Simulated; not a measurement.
# Sc2Ge2Au2, a composed functional: a self-consistent calculation at fixed positions

Program: an electronic-structure code (development build), plane waves with its own PAW datasets. The cell is strained, with displaced atoms. It was generated, and needn't be a real material.

## Input

Lengths are in Å, energies in eV and positions fractional. Keys for the starting density, mixing and convergence are left out.

```yaml
crystal:
  lattice:
    - [2.196988, 3.820828, 0.004314]
    - [-2.180314, 3.811201, -0.007015]
    - [0.018001, -0.002478, 6.961014]
  atoms:
    - { symbol: Sc, position: [0.982948, 0.002253, 0.986241] }
    - { symbol: Sc, position: [0.042213, 0.950988, 0.494056] }
    - { symbol: Ge, position: [0.339279, 0.286484, 0.294651] }
    - { symbol: Ge, position: [0.677686, 0.653877, 0.784989] }
    - { symbol: Au, position: [0.312038, 0.300322, 0.693701] }
    - { symbol: Au, position: [0.677622, 0.646647, 0.166493] }
kpoints:
  mp_grid: { grid: [5, 5, 3], shift: [0.0, 0.5, 0.0] }
magnetization:
  spin_polarized: false
scf:
  occupations: { method: fermi_dirac }
  lower_state_search: "off"
hamiltonian:
  pseudopotentials: { kind: paw }
  xc: { exchange: { b88: 0.27, rpw86: 0.73 }, correlation: pbe }
basis:
  ecutwfc: 420
```

## Result

- Free energy: -39385.7018 eV per cell, -6564.2836 eV per atom (its zero depends on the PAW datasets)
- Energy extrapolated to zero smearing: -39385.6836 eV per cell
- Valence electrons: 88
- k-points at the start of the run: 38
- Spin: not polarised

Electrons near each atom are the smooth valence density's integral over a sphere (radii in Å: Sc 1.40, Ge 1.40, Au 1.40). The spheres may overlap, only waves up to 11 Å⁻¹ are summed, and the values aren't ionic charges.

| Atom | Electrons |
|---|---|
| Sc 1 | 9.52 |
| Sc 2 | 9.51 |
| Ge 3 | 13.07 |
| Ge 4 | 13.19 |
| Au 5 | 18.03 |
| Au 6 | 18.00 |

Long-wave Fourier components of the smooth valence density, as the integral over the cell of the density times exp(-iG·r), in electrons:

| h k l | d, Å | Re | Im |
|---|---|---|---|
| 0 0 1 | 6.961 | 1.88 | 1.90 |
| 1 1 0 | 3.816 | -14.9 | -4.16 |
| 1 0 0 | 3.804 | -7.28 | -1.00 |
| 0 1 0 | 3.790 | -6.78 | -1.63 |
| 0 0 2 | 3.481 | -20.9 | -8.16 |
| 1 1 -1 | 3.347 | 3.30 | -10.5 |
| 1 1 1 | 3.345 | -0.58 | -14.0 |
| 1 0 1 | 3.344 | 3.10 | 18.4 |
| 0 1 -1 | 3.335 | -5.22 | 11.9 |
| 1 0 -1 | 3.333 | -3.92 | 15.3 |
| 0 1 1 | 3.322 | -0.43 | 11.6 |
| 1 0 2 | 2.573 | 25.5 | 4.28 |
| 1 1 -2 | 2.572 | 31.6 | -3.13 |
| 1 1 2 | 2.571 | 24.2 | 6.90 |

This state isn't known to be the ground state.
